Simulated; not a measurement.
# Cd6Lu2, PBE: a self-consistent calculation at fixed positions

Program: an electronic-structure code (development build), plane waves with its own PAW datasets. The cell is strained, with displaced atoms. It was generated, and needn't be a real material.

## Input

Lengths are in Å, energies in eV and positions fractional. Keys for the starting density, mixing and convergence are left out.

```yaml
crystal:
  lattice:
    - [3.61678, 5.408226, -0.01867]
    - [3.691062, -5.458656, 0.049125]
    - [-0.02035, 0.030755, -4.872937]
  atoms:
    - { symbol: Cd, position: [0.342048, 0.106324, 0.792517] }
    - { symbol: Cd, position: [0.691343, 0.849045, 0.237466] }
    - { symbol: Cd, position: [0.104746, 0.315359, 0.189888] }
    - { symbol: Cd, position: [0.89869, 0.726776, 0.775644] }
    - { symbol: Lu, position: [0.381971, 0.68069, 0.710093] }
    - { symbol: Lu, position: [0.632083, 0.343802, 0.213876] }
    - { symbol: Cd, position: [0.817794, 0.160471, 0.79799] }
    - { symbol: Cd, position: [0.188241, 0.828788, 0.284855] }
kpoints:
  mp_grid: { grid: [3, 3, 4], shift: [0.0, 0.0, 0.0] }
magnetization:
  spin_polarized: false
scf:
  occupations: { method: fermi_dirac, width: 0.0362 }
  lower_state_search: "off"
hamiltonian:
  pseudopotentials: { kind: paw }
  xc: pbe
basis:
  ecutwfc: 420
```

## Result

- Free energy: -78991.8149 eV per cell, -9873.9769 eV per atom (its zero depends on the PAW datasets)
- Energy extrapolated to zero smearing: -78991.8049 eV per cell
- Valence electrons: 170
- k-points at the start of the run: 19
- Spin: not polarised

Electrons near each atom are the smooth valence density's integral over a sphere (radii in Å: Cd 1.40, Lu 1.40). The spheres may overlap, only waves up to 11 Å⁻¹ are summed, and the values aren't ionic charges.

| Atom | Electrons |
|---|---|
| Cd 1 | 18.86 |
| Cd 2 | 18.82 |
| Cd 3 | 18.78 |
| Cd 4 | 18.77 |
| Lu 5 | 22.80 |
| Lu 6 | 22.78 |
| Cd 7 | 18.85 |
| Cd 8 | 18.80 |

Long-wave Fourier components of the smooth valence density, as its integral over the cell times exp(-iG·r), in electrons:

| h k l | d, Å | Re | Im |
|---|---|---|---|
| 0 1 0 | 6.102 | 11.0 | 7.07 |
| 1 0 0 | 6.026 | -5.01 | 2.51 |
| 1 -1 0 | 5.433 | -8.80 | -0.56 |
| 0 0 1 | 4.872 | 15.7 | -0.04 |
| 0 1 -1 | 3.834 | 15.1 | -28.7 |
| 1 0 1 | 3.789 | 13.1 | 7.04 |
| 1 0 -1 | 3.788 | -3.07 | 11.8 |
| 0 1 1 | 3.782 | -11.6 | -9.64 |
| 1 1 0 | 3.654 | 13.3 | -1.60 |
| 1 -1 1 | 3.650 | -1.31 | -5.17 |
| 1 -1 -1 | 3.605 | 8.34 | 0.99 |
| 1 -2 0 | 3.263 | 2.97 | -10.5 |
| 2 -1 0 | 3.228 | 1.12 | 13.9 |
| 0 2 0 | 3.051 | -54.7 | 7.55 |

This state isn't known to be the ground state.
